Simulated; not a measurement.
# Er2Pt6, PBE +U: a self-consistent calculation at fixed positions

Program: an electronic-structure code (development build), plane waves with its own PAW datasets. The cell matches entry 1524324 of the Crystallography Open Database, at 0.997 times its volume per atom.

## Input

Lengths are in Å, energies in eV and positions fractional. Keys for the starting density, mixing and convergence are left out.

```yaml
crystal:
  lattice:
    - [4.0474915, 0.0, 4.0474915]
    - [0.0, 4.0474915, 0.0]
    - [4.0474915, 0.0, -4.0474915]
  atoms:
    - { symbol: Er, position: [0.0, 0.0, 0.0], spin: 3.0 }
    - { symbol: Er, position: [0.5, 0.0, 0.5], spin: -3.0 }
    - { symbol: Pt, position: [0.25, 0.5, 0.75] }
    - { symbol: Pt, position: [0.75, 0.5, 0.25] }
    - { symbol: Pt, position: [0.0, 0.0, 0.5] }
    - { symbol: Pt, position: [0.5, 0.0, 0.0] }
    - { symbol: Pt, position: [0.25, 0.5, 0.25] }
    - { symbol: Pt, position: [0.75, 0.5, 0.75] }
kpoints:
  mp_grid: { grid: [3, 5, 3], shift: [0.5, 0.5, 0.5] }
magnetization:
  spin_polarized: true
scf:
  occupations: { method: fermi_dirac }
hamiltonian:
  pseudopotentials: { kind: paw }
  xc: pbe
  hubbard:
    projectors: all-electron-ortho-atomic
    sites: [{ species: Er, l: f, u_eff: 3.67 }]
basis:
  ecutwfc: 420
```

## Result

- Free energy: -99318.9809 eV per cell, -12414.8726 eV per atom (its zero depends on the PAW datasets)
- Energy extrapolated to zero smearing: -99318.8757 eV per cell
- Valence electrons: 152
- k-points at the start of the run: 23 (the crystal's symmetry wasn't imposed)
- Spin: collinear
- Total spin moment of the cell: about 0.0 μB

Electrons near each atom are the smooth valence density's integral over a sphere (radii in Å: Er 1.40, Pt 1.40). The spheres may overlap, only waves up to 11 Å⁻¹ are summed, and the values aren't ionic charges. The spin moments are the program's own, from other spheres that don't overlap.

| Atom | Electrons | Spin moment, μB |
|---|---|---|
| Er 1 | 20.19 | 2.97 |
| Er 2 | 20.19 | -2.97 |
| Pt 3 | 17.06 | 0.00 |
| Pt 4 | 17.06 | 0.00 |
| Pt 5 | 17.06 | 0.00 |
| Pt 6 | 17.06 | 0.00 |
| Pt 7 | 17.06 | 0.00 |
| Pt 8 | 17.06 | 0.00 |

Long-wave Fourier components of the smooth valence density, as its integral over the cell times exp(-iG·r), in electrons:

| h k l | d, Å | Re | Im |
|---|---|---|---|
| 0 1 0 | 4.048 | 6.97 | 0.00 |
| 1 0 1 | 4.048 | 7.02 | 0.00 |
| 1 0 -1 | 4.048 | 7.02 | 0.00 |
| 0 0 2 | 2.862 | 7.13 | 0.00 |
| 1 1 1 | 2.862 | 7.11 | 0.00 |
| 1 1 -1 | 2.862 | 7.11 | 0.00 |
| 1 -1 1 | 2.862 | 7.11 | 0.00 |
| 1 -1 -1 | 2.862 | 7.11 | 0.00 |
| 2 0 0 | 2.862 | 7.13 | 0.00 |
| 0 1 2 | 2.337 | 72.3 | 0.00 |
| 0 1 -2 | 2.337 | 72.3 | 0.00 |
| 2 1 0 | 2.337 | 72.3 | 0.00 |
| 2 -1 0 | 2.337 | 72.3 | 0.00 |
| 0 2 0 | 2.024 | 59.3 | 0.00 |

This state isn't known to be the ground state. An open f shell has many self-consistent states, and a run often ends in a higher one.
